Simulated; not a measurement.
# Ir9Ce3, PBE: a self-consistent calculation at fixed positions

Program: an electronic-structure code (development build), plane waves with its own PAW datasets. The cell is strained, with displaced atoms. It was generated, and needn't be a real material.

## Input

Lengths are in Å, energies in eV and positions fractional. Keys for the starting density, mixing and convergence are left out.

```yaml
crystal:
  lattice:
    - [2.564231, 4.494993, -0.001532]
    - [-2.584675, 4.506796, 0.009846]
    - [-0.011985, -2.992665, 8.459572]
  atoms:
    - { symbol: Ir, position: [0.578097, 0.049359, 0.251958] }
    - { symbol: Ir, position: [0.53732, 0.618541, 0.234635] }
    - { symbol: Ir, position: [0.064722, 0.577082, 0.228969] }
    - { symbol: Ir, position: [0.403216, 0.926433, 0.759951] }
    - { symbol: Ir, position: [0.910625, 0.434833, 0.745164] }
    - { symbol: Ir, position: [0.418367, 0.393637, 0.718323] }
    - { symbol: Ir, position: [0.353376, 0.312915, 0.02099] }
    - { symbol: Ir, position: [0.701168, 0.636365, 0.994889] }
    - { symbol: Ce, position: [0.162538, 0.130147, 0.401127] }
    - { symbol: Ce, position: [0.865685, 0.840105, 0.55842] }
    - { symbol: Ce, position: [0.006568, 0.013801, 0.998121] }
    - { symbol: Ir, position: [0.45818, 0.533613, 0.501668] }
kpoints:
  mp_grid: { grid: [4, 4, 2], shift: [0.0, 0.5, 0.0] }
magnetization:
  spin_polarized: false
scf:
  occupations: { method: fermi_dirac }
  lower_state_search: "off"
hamiltonian:
  pseudopotentials: { kind: paw }
  xc: pbe
basis:
  ecutwfc: 420
```

## Result

- Free energy: -127147.0574 eV per cell, -10595.5881 eV per atom (its zero depends on the PAW datasets)
- Energy extrapolated to zero smearing: -127146.8577 eV per cell
- Valence electrons: 189
- k-points at the start of the run: 16
- Spin: not polarised

Electrons near each atom are the smooth valence density's integral over a sphere (radii in Å: Ir 1.40, Ce 1.40). The spheres may overlap, only waves up to 11 Å⁻¹ are summed, and the values aren't ionic charges.

| Atom | Electrons |
|---|---|
| Ir 1 | 16.67 |
| Ir 2 | 16.70 |
| Ir 3 | 16.74 |
| Ir 4 | 16.38 |
| Ir 5 | 16.37 |
| Ir 6 | 16.43 |
| Ir 7 | 16.52 |
| Ir 8 | 16.52 |
| Ce 9 | 9.75 |
| Ce 10 | 9.65 |
| Ce 11 | 9.52 |
| Ir 12 | 16.46 |

Long-wave Fourier components of the smooth valence density, as its integral over the cell times exp(-iG·r), in electrons:

| h k l | d, Å | Re | Im |
|---|---|---|---|
| 0 0 1 | 8.462 | 8.58 | -3.74 |
| 1 1 -1 | 4.430 | -31.1 | -7.61 |
| 0 1 0 | 4.414 | -29.2 | 4.28 |
| 1 0 0 | 4.391 | -31.5 | -5.41 |
| 1 1 0 | 4.245 | -15.5 | -1.59 |
| 0 0 2 | 4.231 | -22.1 | -10.2 |
| 0 1 -1 | 4.217 | -11.4 | -0.14 |
| 1 0 -1 | 4.212 | -1.20 | 3.43 |
| 1 1 -2 | 3.668 | 3.08 | 5.31 |
| 0 1 1 | 3.667 | 9.55 | -5.28 |
| 1 0 1 | 3.644 | 5.50 | 6.56 |
| 1 1 1 | 3.371 | -2.84 | -2.00 |
| 1 0 -2 | 3.356 | 5.18 | -0.99 |
| 0 1 -2 | 3.351 | -1.19 | -12.8 |

This state isn't known to be the ground state.
